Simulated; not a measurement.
# B2EuRh3, PBE: a self-consistent calculation at fixed positions

Program: an electronic-structure code (development build), plane waves with its own PAW datasets. The cell matches entry 1510675 of the Crystallography Open Database, at 1.033 times its volume per atom.

## Input

Lengths are in Å, energies in eV and positions fractional. Keys for the starting density, mixing and convergence are left out.

```yaml
crystal:
  lattice:
    - [5.66147469, 0.0, 0.0]
    - [-2.83073735, 4.90298264, 0.0]
    - [0.0, 0.0, 2.93737644]
  atoms:
    - { symbol: B, position: [0.3333, 0.6667, 0.0] }
    - { symbol: B, position: [0.6666, 0.3333, 0.0] }
    - { symbol: Eu, position: [0.0, 0.0, 0.0], spin: 7.0 }
    - { symbol: Rh, position: [0.5, 0.0, 0.5], spin: -1.0 }
    - { symbol: Rh, position: [0.5, 0.5, 0.5], spin: 1.0 }
    - { symbol: Rh, position: [0.0, 0.5, 0.5], spin: -1.0 }
kpoints:
  mp_grid: { grid: [4, 4, 6], shift: [0.0, 0.0, 0.0] }
magnetization:
  spin_polarized: true
scf:
  occupations: { method: methfessel_paxton, width: 0.0191 }
hamiltonian:
  pseudopotentials: { kind: paw }
  xc: pbe
basis:
  ecutwfc: 420
```

## Result

- Free energy: -28290.6386 eV per cell, -4715.1064 eV per atom (its zero depends on the PAW datasets)
- Energy extrapolated to zero smearing: -28290.6386 eV per cell
- Valence electrons: 74
- k-points at the start of the run: 40
- Spin: collinear
- Total spin moment of the cell: about 6.7 μB

Electrons near each atom are the smooth valence density's integral over a sphere (radii in Å: B 1.15, Eu 1.40, Rh 1.40). The spheres may overlap, only waves up to 11 Å⁻¹ are summed, and the values aren't ionic charges. The spin moments are the program's own, from other spheres that don't overlap.

| Atom | Electrons | Spin moment, μB |
|---|---|---|
| B 1 | 3.02 | 0.00 |
| B 2 | 3.02 | 0.00 |
| Eu 3 | 14.92 | 6.66 |
| Rh 4 | 16.56 | -0.06 |
| Rh 5 | 16.56 | -0.06 |
| Rh 6 | 16.56 | -0.06 |

Long-wave Fourier components of the smooth valence density, as its integral over the cell times exp(-iG·r), in electrons:

| h k l | d, Å | Re | Im |
|---|---|---|---|
| 0 1 0 | 4.903 | -3.03 | 0.00 |
| 1 -1 0 | 4.903 | -3.03 | 0.00 |
| 1 0 0 | 4.903 | -3.03 | 0.00 |
| 0 0 1 | 2.937 | -19.4 | 0.00 |
| 1 -2 0 | 2.831 | 1.29 | 0.00 |
| 1 1 0 | 2.831 | 1.29 | 0.00 |
| 2 -1 0 | 2.831 | 1.29 | 0.00 |
| 0 1 1 | 2.520 | 16.2 | 0.00 |
| 0 1 -1 | 2.520 | 16.2 | 0.00 |
| 1 -1 1 | 2.520 | 16.2 | 0.00 |
| 1 -1 -1 | 2.520 | 16.2 | 0.00 |
| 1 0 1 | 2.520 | 16.2 | 0.00 |
| 1 0 -1 | 2.520 | 16.2 | 0.00 |
| 0 2 0 | 2.451 | 33.1 | 0.00 |

This state isn't known to be the ground state.
